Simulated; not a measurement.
# Li8Pb4Si4S16, r2SCAN: a self-consistent calculation at fixed positions

Program: an electronic-structure code (development build), plane waves with its own PAW datasets. The cell is a slab in vacuum. It was generated, and needn't be a real material.

## Input

Lengths are in Å, energies in eV and positions fractional. Keys for the starting density, mixing and convergence are left out.

```yaml
crystal:
  lattice:
    - [5.896648, 0.0, 0.0]
    - [-2.515378, -5.315281, 0.0]
    - [0.0, 0.0, 35.33142901]
  atoms:
    - { symbol: Li, position: [0.890464, 0.131688, 0.2726251] }
    - { symbol: Li, position: [0.28336, 0.689823, 0.40801603] }
    - { symbol: Li, position: [0.68152, 0.282561, 0.54178632] }
    - { symbol: Li, position: [0.074549, 0.86795, 0.67744684] }
    - { symbol: Li, position: [0.577488, 0.402431, 0.33937583] }
    - { symbol: Li, position: [0.962656, 0.970142, 0.47469497] }
    - { symbol: Li, position: [0.381095, 0.570014, 0.6078306] }
    - { symbol: Li, position: [0.778128, 0.154125, 0.74484216] }
    - { symbol: Pb, position: [0.542344, 0.46906, 0.240579] }
    - { symbol: Pb, position: [0.962982, 0.046301, 0.37698111] }
    - { symbol: Pb, position: [0.334858, 0.651163, 0.51032677] }
    - { symbol: Pb, position: [0.705414, 0.197145, 0.63885177] }
    - { symbol: Si, position: [0.234108, 0.767432, 0.30665765] }
    - { symbol: Si, position: [0.621561, 0.331811, 0.43980169] }
    - { symbol: Si, position: [0.006275, 0.914563, 0.57665287] }
    - { symbol: Si, position: [0.442263, 0.530772, 0.70662742] }
    - { symbol: S, position: [0.4037, 0.945872, 0.35090585] }
    - { symbol: S, position: [0.798694, 0.54185, 0.48854749] }
    - { symbol: S, position: [0.193743, 0.13771, 0.62307159] }
    - { symbol: S, position: [0.560253, 0.718723, 0.759421] }
    - { symbol: S, position: [0.437104, 0.92521, 0.258991] }
    - { symbol: S, position: [0.861552, 0.541822, 0.39444455] }
    - { symbol: S, position: [0.224714, 0.094645, 0.52993095] }
    - { symbol: S, position: [0.633324, 0.682643, 0.6662605] }
    - { symbol: S, position: [0.865397, 0.725832, 0.29769758] }
    - { symbol: S, position: [0.240109, 0.316405, 0.43611364] }
    - { symbol: S, position: [0.676386, 0.908129, 0.57006875] }
    - { symbol: S, position: [0.056114, 0.506365, 0.70385585] }
    - { symbol: S, position: [0.238359, 0.421957, 0.31499758] }
    - { symbol: S, position: [0.631591, 0.014699, 0.44373184] }
    - { symbol: S, position: [0.016422, 0.579361, 0.57961614] }
    - { symbol: S, position: [0.395146, 0.148941, 0.71458778] }
kpoints:
  mp_grid: { grid: [4, 4, 1], shift: [0.5, 0.0, 0.0] }
magnetization:
  spin_polarized: false
scf:
  occupations: { method: fermi_dirac }
  lower_state_search: "off"
hamiltonian:
  pseudopotentials: { kind: paw }
  xc: r2scan
efield:
  axis: 3
  dipole_correction: true
basis:
  ecutwfc: 500
```

## Result

- Free energy: -66400.4334 eV per cell, -2075.0135 eV per atom (its zero depends on the PAW datasets)
- Energy extrapolated to zero smearing: -66400.3199 eV per cell
- Valence electrons: 192
- k-points at the start of the run: 8
- Spin: not polarised

Electrons near each atom are the smooth valence density's integral over a sphere (radii in Å: Li 1.40, Pb 1.40, Si 1.40, S 1.32). The spheres may overlap, only waves up to 11 Å⁻¹ are summed, and the values aren't ionic charges.

| Atom | Electrons |
|---|---|
| Li 1 | 2.62 |
| Li 2 | 3.01 |
| Li 3 | 2.96 |
| Li 4 | 3.10 |
| Li 5 | 3.01 |
| Li 6 | 3.03 |
| Li 7 | 2.94 |
| Li 8 | 2.65 |
| Pb 9 | 11.84 |
| Pb 10 | 11.87 |
| Pb 11 | 11.81 |
| Pb 12 | 11.82 |
| Si 13 | 4.73 |
| Si 14 | 4.39 |
| Si 15 | 4.73 |
| Si 16 | 4.58 |
| S 17 | 5.68 |
| S 18 | 5.52 |
| S 19 | 5.53 |
| S 20 | 5.30 |
| S 21 | 5.49 |
| S 22 | 5.50 |
| S 23 | 5.53 |
| S 24 | 5.79 |
| S 25 | 5.51 |
| S 26 | 5.47 |
| S 27 | 5.68 |
| S 28 | 5.37 |
| S 29 | 5.56 |
| S 30 | 5.70 |
| S 31 | 5.61 |
| S 32 | 5.40 |

Long-wave Fourier components of the smooth valence density, as its integral over the cell times exp(-iG·r), in electrons:

| h k l | d, Å | Re | Im |
|---|---|---|---|
| 0 0 1 | 35.331 | -112 | -7.91 |
| 0 0 2 | 17.666 | -12.1 | -2.11 |
| 0 0 3 | 11.777 | 31.3 | 8.60 |
| 0 0 4 | 8.833 | 10.0 | 2.53 |
| 0 0 5 | 7.066 | -10.5 | -7.06 |
| 0 0 6 | 5.889 | -8.12 | -6.40 |
| 1 0 0 | 5.330 | -13.7 | 3.75 |
| 0 1 0 | 5.315 | -3.54 | 1.29 |
| 1 0 1 | 5.270 | -7.47 | 0.77 |
| 1 0 -1 | 5.270 | 0.90 | 0.87 |
| 0 1 1 | 5.256 | -0.41 | 2.90 |
| 0 1 -1 | 5.256 | -6.55 | -3.54 |
| 1 0 2 | 5.103 | 20.5 | 2.87 |
| 1 0 -2 | 5.103 | 11.0 | -15.5 |

This state isn't known to be the ground state.
